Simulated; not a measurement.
# Cl8Nb2, PBE: a self-consistent calculation at fixed positions

Program: an electronic-structure code (development build), plane waves with its own PAW datasets. The cell is a slab in vacuum. It was generated, and needn't be a real material.

## Input

Lengths are in Å, energies in eV and positions fractional. Keys for the starting density, mixing and convergence are left out.

```yaml
crystal:
  lattice:
    - [6.591778, 0.0, 0.0]
    - [-2.030934, 6.522297, 0.0]
    - [0.0, 0.0, 13.744184]
  atoms:
    - { symbol: Cl, position: [0.948599, 0.096259, 0.253768] }
    - { symbol: Cl, position: [0.685414, 0.246402, 0.126882] }
    - { symbol: Cl, position: [0.641781, 0.781554, 0.104334] }
    - { symbol: Cl, position: [0.178554, 0.372909, 0.083486] }
    - { symbol: Cl, position: [0.989833, 0.555612, 0.281214] }
    - { symbol: Cl, position: [0.459744, 0.958644, 0.301943] }
    - { symbol: Cl, position: [0.164346, 0.889975, 0.076776] }
    - { symbol: Cl, position: [0.47296, 0.464064, 0.302821] }
    - { symbol: Nb, position: [0.927827, 0.087865, 0.07994] }
    - { symbol: Nb, position: [0.712478, 0.275976, 0.300605] }
kpoints:
  mp_grid: { grid: [3, 3, 1], shift: [0.0, 0.5, 0.0] }
magnetization:
  spin_polarized: false
scf:
  occupations: { method: cold, width: 0.1212 }
  lower_state_search: "off"
hamiltonian:
  pseudopotentials: { kind: paw }
  xc: pbe
basis:
  ecutwfc: 420
```

## Result

- Free energy: -17748.7460 eV per cell, -1774.8746 eV per atom (its zero depends on the PAW datasets)
- Energy extrapolated to zero smearing: -17748.7211 eV per cell
- Valence electrons: 82
- k-points at the start of the run: 5
- Spin: not polarised

Electrons near each atom are the smooth valence density's integral over a sphere (radii in Å: Cl 1.28, Nb 1.40). The spheres may overlap, only waves up to 11 Å⁻¹ are summed, and the values aren't ionic charges.

| Atom | Electrons |
|---|---|
| Cl 1 | 6.36 |
| Cl 2 | 6.39 |
| Cl 3 | 6.21 |
| Cl 4 | 6.33 |
| Cl 5 | 6.28 |
| Cl 6 | 6.23 |
| Cl 7 | 6.22 |
| Cl 8 | 6.23 |
| Nb 9 | 11.63 |
| Nb 10 | 11.55 |

Long-wave Fourier components of the smooth valence density, as the integral over the cell of the density times exp(-iG·r), in electrons:

| h k l | d, Å | Re | Im |
|---|---|---|---|
| 0 0 1 | 13.744 | 23.2 | -59.7 |
| 0 0 2 | 6.872 | -16.6 | -15.2 |
| 0 1 0 | 6.522 | 8.49 | -17.9 |
| 1 0 0 | 6.294 | 6.50 | 14.4 |
| 0 1 1 | 5.893 | -3.85 | -4.71 |
| 0 1 -1 | 5.893 | 25.5 | 1.23 |
| 1 0 1 | 5.722 | 25.0 | -1.49 |
| 1 0 -1 | 5.722 | -1.70 | 1.32 |
| 1 -1 0 | 5.402 | -6.14 | 8.40 |
| 1 -1 1 | 5.028 | 11.8 | 18.8 |
| 1 -1 -1 | 5.028 | 4.79 | 1.72 |
| 0 1 2 | 4.731 | 6.46 | -3.17 |
| 0 1 -2 | 4.731 | 6.71 | 18.8 |
| 1 0 2 | 4.641 | 6.78 | -21.2 |

This state isn't known to be the ground state.
